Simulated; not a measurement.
# Mg2Ti2N4, r2SCAN: a self-consistent calculation at fixed positions

Program: an electronic-structure code (development build), plane waves with its own PAW datasets. The cell is a known structure type with other elements put in, at an estimated volume. It was generated, and needn't be a real material.

## Input

Lengths are in Å, energies in eV and positions fractional. Keys for the starting density, mixing and convergence are left out.

```yaml
crystal:
  lattice:
    - [2.88872838, 0.0, 0.0]
    - [-1.44435919, 2.50171584, 0.0]
    - [0.0, 0.0, 10.47025337]
  atoms:
    - { symbol: Mg, position: [0.0, 0.0, 0.0], spin: 0.0 }
    - { symbol: Mg, position: [0.0, 0.0, 0.5], spin: 0.0 }
    - { symbol: Ti, position: [0.33333, 0.66667, 0.75], spin: 1.0 }
    - { symbol: Ti, position: [0.66666, 0.33333, 0.25], spin: 1.0 }
    - { symbol: "N", position: [0.33333, 0.66667, 0.1384], spin: 0.0 }
    - { symbol: "N", position: [0.66666, 0.33333, 0.6384], spin: 0.0 }
    - { symbol: "N", position: [0.33333, 0.66667, 0.3616], spin: 0.0 }
    - { symbol: "N", position: [0.66667, 0.33334, 0.8616], spin: 0.0 }
kpoints:
  mp_grid: { grid: [7, 7, 2], shift: [0.0, 0.0, 0.5] }
magnetization:
  spin_polarized: true
scf:
  occupations: { method: fermi_dirac }
hamiltonian:
  pseudopotentials: { kind: paw }
  xc: r2scan
basis:
  ecutwfc: 500
```

## Result

- Free energy: -10411.2695 eV per cell, -1301.4087 eV per atom (its zero depends on the PAW datasets)
- Energy extrapolated to zero smearing: -10411.2681 eV per cell
- Valence electrons: 64
- k-points at the start of the run: 8
- Spin: collinear, with every site's spin moment under 0.01 μB

Electrons near each atom are the smooth valence density's integral over a sphere (radii in Å: Mg 1.40, Ti 1.40, N 1.02). The spheres may overlap, only waves up to 11 Å⁻¹ are summed, and the values aren't ionic charges.

| Atom | Electrons |
|---|---|
| Mg 1 | 9.55 |
| Mg 2 | 9.55 |
| Ti 3 | 11.97 |
| Ti 4 | 11.97 |
| N 5 | 5.09 |
| N 6 | 5.09 |
| N 7 | 5.09 |
| N 8 | 5.09 |

Long-wave Fourier components of the smooth valence density, as the integral over the cell of the density times exp(-iG·r), in electrons:

| h k l | d, Å | Re | Im |
|---|---|---|---|
| 0 0 2 | 5.235 | -5.40 | 0.00 |
| 0 0 4 | 2.618 | 14.4 | 0.00 |
| 1 0 0 | 2.502 | 0.90 | 0.00 |
| 1 -1 0 | 2.502 | 0.90 | 0.00 |
| 0 1 0 | 2.502 | 0.90 | 0.00 |
| 1 0 1 | 2.433 | 2.82 | 0.00 |
| 1 0 -1 | 2.433 | -2.82 | 0.00 |
| 1 -1 1 | 2.433 | -2.82 | 0.00 |
| 1 -1 -1 | 2.433 | 2.82 | 0.00 |
| 0 1 1 | 2.433 | -2.82 | 0.00 |
| 0 1 -1 | 2.433 | 2.82 | 0.00 |
| 1 0 2 | 2.257 | 18.9 | 0.00 |
| 1 0 -2 | 2.257 | 18.9 | 0.00 |
| 1 -1 2 | 2.257 | 18.9 | 0.00 |

This state isn't known to be the ground state.
